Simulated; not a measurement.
# Lu8In8Rh8, r2SCAN: a self-consistent calculation at fixed positions

Program: an electronic-structure code (development build), plane waves with its own PAW datasets. The cell is strained, with displaced atoms. It was generated, and needn't be a real material.

## Input

Lengths are in Å, energies in eV and positions fractional. Keys for the starting density, mixing and convergence are left out.

```yaml
crystal:
  lattice:
    - [7.05663, 4.25505, -0.04065]
    - [-6.994232, 4.150787, 0.100569]
    - [-0.086761, 0.061511, 8.478076]
  atoms:
    - { symbol: Lu, position: [0.187754, 0.130588, 0.856711] }
    - { symbol: Lu, position: [0.64072, 0.628672, 0.802961] }
    - { symbol: Lu, position: [0.598203, 0.118785, 0.36727] }
    - { symbol: Lu, position: [0.101224, 0.635992, 0.316057] }
    - { symbol: Lu, position: [0.894665, 0.377864, 0.67817] }
    - { symbol: Lu, position: [0.393208, 0.841181, 0.690794] }
    - { symbol: Lu, position: [0.36533, 0.3868, 0.176604] }
    - { symbol: Lu, position: [0.894727, 0.913282, 0.191444] }
    - { symbol: In, position: [0.194765, 0.084478, 0.449301] }
    - { symbol: In, position: [0.694014, 0.536908, 0.429427] }
    - { symbol: In, position: [0.548884, 0.214046, 0.928693] }
    - { symbol: In, position: [0.126608, 0.729711, 0.959883] }
    - { symbol: In, position: [0.951039, 0.3304, 0.101266] }
    - { symbol: In, position: [0.455985, 0.819613, 0.060331] }
    - { symbol: In, position: [0.333158, 0.449602, 0.54935] }
    - { symbol: In, position: [0.792859, 0.892915, 0.565833] }
    - { symbol: Rh, position: [0.029764, 0.276717, 0.3583], spin: 1.0 }
    - { symbol: Rh, position: [0.481343, 0.743737, 0.357028], spin: 1.0 }
    - { symbol: Rh, position: [0.24008, 0.482151, 0.866945], spin: 1.0 }
    - { symbol: Rh, position: [0.751804, 0.005996, 0.857735], spin: 1.0 }
    - { symbol: Rh, position: [0.227136, 0.991584, 0.11187], spin: 1.0 }
    - { symbol: Rh, position: [0.753251, 0.488731, 0.148183], spin: 1.0 }
    - { symbol: Rh, position: [0.525957, 0.26972, 0.603202], spin: 1.0 }
    - { symbol: Rh, position: [0.995314, 0.751274, 0.635127], spin: 1.0 }
kpoints:
  mp_grid: { grid: [3, 3, 2], shift: [0.0, 0.5, 0.5] }
magnetization:
  spin_polarized: true
scf:
  occupations: { method: cold, width: 0.083 }
hamiltonian:
  pseudopotentials: { kind: paw }
  xc: r2scan
basis:
  ecutwfc: 500
```

## Result

- Free energy: -214179.4381 eV per cell, -8924.1433 eV per atom (its zero depends on the PAW datasets)
- Energy extrapolated to zero smearing: -214179.4407 eV per cell
- Valence electrons: 440
- k-points at the start of the run: 9
- Spin: collinear, with every site's spin moment under 0.01 μB

Electrons near each atom are the smooth valence density's integral over a sphere (radii in Å: Lu 1.40, In 1.40, Rh 1.40). The spheres may overlap, only waves up to 11 Å⁻¹ are summed, and the values aren't ionic charges.

| Atom | Electrons |
|---|---|
| Lu 1 | 23.03 |
| Lu 2 | 22.88 |
| Lu 3 | 22.90 |
| Lu 4 | 22.94 |
| Lu 5 | 22.81 |
| Lu 6 | 22.83 |
| Lu 7 | 22.86 |
| Lu 8 | 22.85 |
| In 9 | 11.67 |
| In 10 | 11.87 |
| In 11 | 11.63 |
| In 12 | 11.90 |
| In 13 | 11.81 |
| In 14 | 11.69 |
| In 15 | 11.74 |
| In 16 | 11.74 |
| Rh 17 | 16.55 |
| Rh 18 | 16.40 |
| Rh 19 | 16.35 |
| Rh 20 | 16.24 |
| Rh 21 | 16.70 |
| Rh 22 | 16.40 |
| Rh 23 | 16.59 |
| Rh 24 | 16.36 |

Long-wave Fourier components of the smooth valence density, as the integral over the cell of the density times exp(-iG·r), in electrons:

| h k l | d, Å | Re | Im |
|---|---|---|---|
| 0 0 1 | 8.476 | -5.11 | -4.13 |
| 1 0 0 | 7.261 | -5.11 | -12.0 |
| 0 1 0 | 7.165 | -8.03 | 0.52 |
| 1 -1 0 | 7.024 | 1.78 | -4.87 |
| 0 1 1 | 5.535 | 2.91 | 0.17 |
| 1 0 1 | 5.520 | 1.00 | -37.1 |
| 1 0 -1 | 5.508 | 13.9 | -4.56 |
| 1 -1 -1 | 5.463 | 24.4 | 1.69 |
| 0 1 -1 | 5.411 | 17.1 | -2.25 |
| 1 -1 1 | 5.355 | 22.6 | -1.27 |
| 0 0 2 | 4.238 | -47.9 | 5.20 |
| 1 1 0 | 4.202 | -6.61 | -1.53 |
| 2 -1 0 | 4.117 | 0.84 | -11.3 |
| 1 -2 0 | 4.064 | 15.9 | 5.44 |

This state isn't known to be the ground state.
